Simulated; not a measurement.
# Sc2Si2Ho2, a composed functional: a self-consistent calculation at fixed positions

Program: an electronic-structure code (development build), plane waves with its own PAW datasets. The cell is a known structure type with other elements put in, at an estimated volume. It was generated, and needn't be a real material.

## Input

Lengths are in Å, energies in eV and positions fractional. Keys for the starting density, mixing and convergence are left out.

```yaml
crystal:
  lattice:
    - [0.0, 4.16459035, 0.0]
    - [4.16459035, 0.0, 0.0]
    - [2.08229518, 2.08229518, -7.61469205]
  atoms:
    - { symbol: Sc, position: [0.5, 0.0, 0.0] }
    - { symbol: Sc, position: [0.0, 0.5, 0.0] }
    - { symbol: Si, position: [0.12, 0.12, 0.76] }
    - { symbol: Si, position: [0.88, 0.88, 0.24] }
    - { symbol: Ho, position: [0.3249, 0.3249, 0.3502] }
    - { symbol: Ho, position: [0.6751, 0.6751, 0.6498] }
kpoints:
  mp_grid: { grid: [5, 5, 3], shift: [0.5, 0.5, 0.5] }
magnetization:
  spin_polarized: false
scf:
  occupations: { method: gaussian, width: 0.0573 }
  lower_state_search: standard
hamiltonian:
  pseudopotentials: { kind: paw }
  xc: { exchange: r2scan, correlation: pbe }
basis:
  ecutwfc: 500
```

## Result

- Free energy: -28215.0099 eV per cell, -4702.5016 eV per atom (its zero depends on the PAW datasets)
- Valence electrons: 72
- Spin: not polarised

Electrons near each atom are the smooth valence density's integral over a sphere (radii in Å: Sc 1.40, Si 1.40, Ho 1.40). The spheres may overlap, only waves up to 11 Å⁻¹ are summed, and the values aren't ionic charges.

| Atom | Electrons |
|---|---|
| Sc 1 | 9.65 |
| Sc 2 | 9.65 |
| Si 3 | 3.49 |
| Si 4 | 3.49 |
| Ho 5 | 18.87 |
| Ho 6 | 18.87 |

Long-wave Fourier components of the smooth valence density, as its integral over the cell times exp(-iG·r), in electrons:

| h k l | d, Å | Re | Im |
|---|---|---|---|
| 0 0 1 | 7.615 | -2.41 | 0.00 |
| 0 1 0 | 4.017 | -11.5 | 0.00 |
| 0 1 1 | 4.017 | -11.5 | 0.00 |
| 1 0 0 | 4.017 | -11.5 | 0.00 |
| 1 0 1 | 4.017 | -11.5 | 0.00 |
| 0 0 2 | 3.807 | 1.53 | 0.00 |
| 0 1 -1 | 3.220 | 26.1 | 0.00 |
| 1 0 -1 | 3.220 | 26.1 | 0.00 |
| 0 1 2 | 3.220 | 26.1 | 0.00 |
| 1 0 2 | 3.220 | 26.1 | 0.00 |
| 1 -1 0 | 2.945 | 16.6 | 0.00 |
| 1 1 1 | 2.945 | 16.6 | 0.00 |
| 1 1 0 | 2.747 | -26.4 | 0.00 |
| 1 1 2 | 2.747 | -26.5 | 0.00 |

This state isn't known to be the ground state.
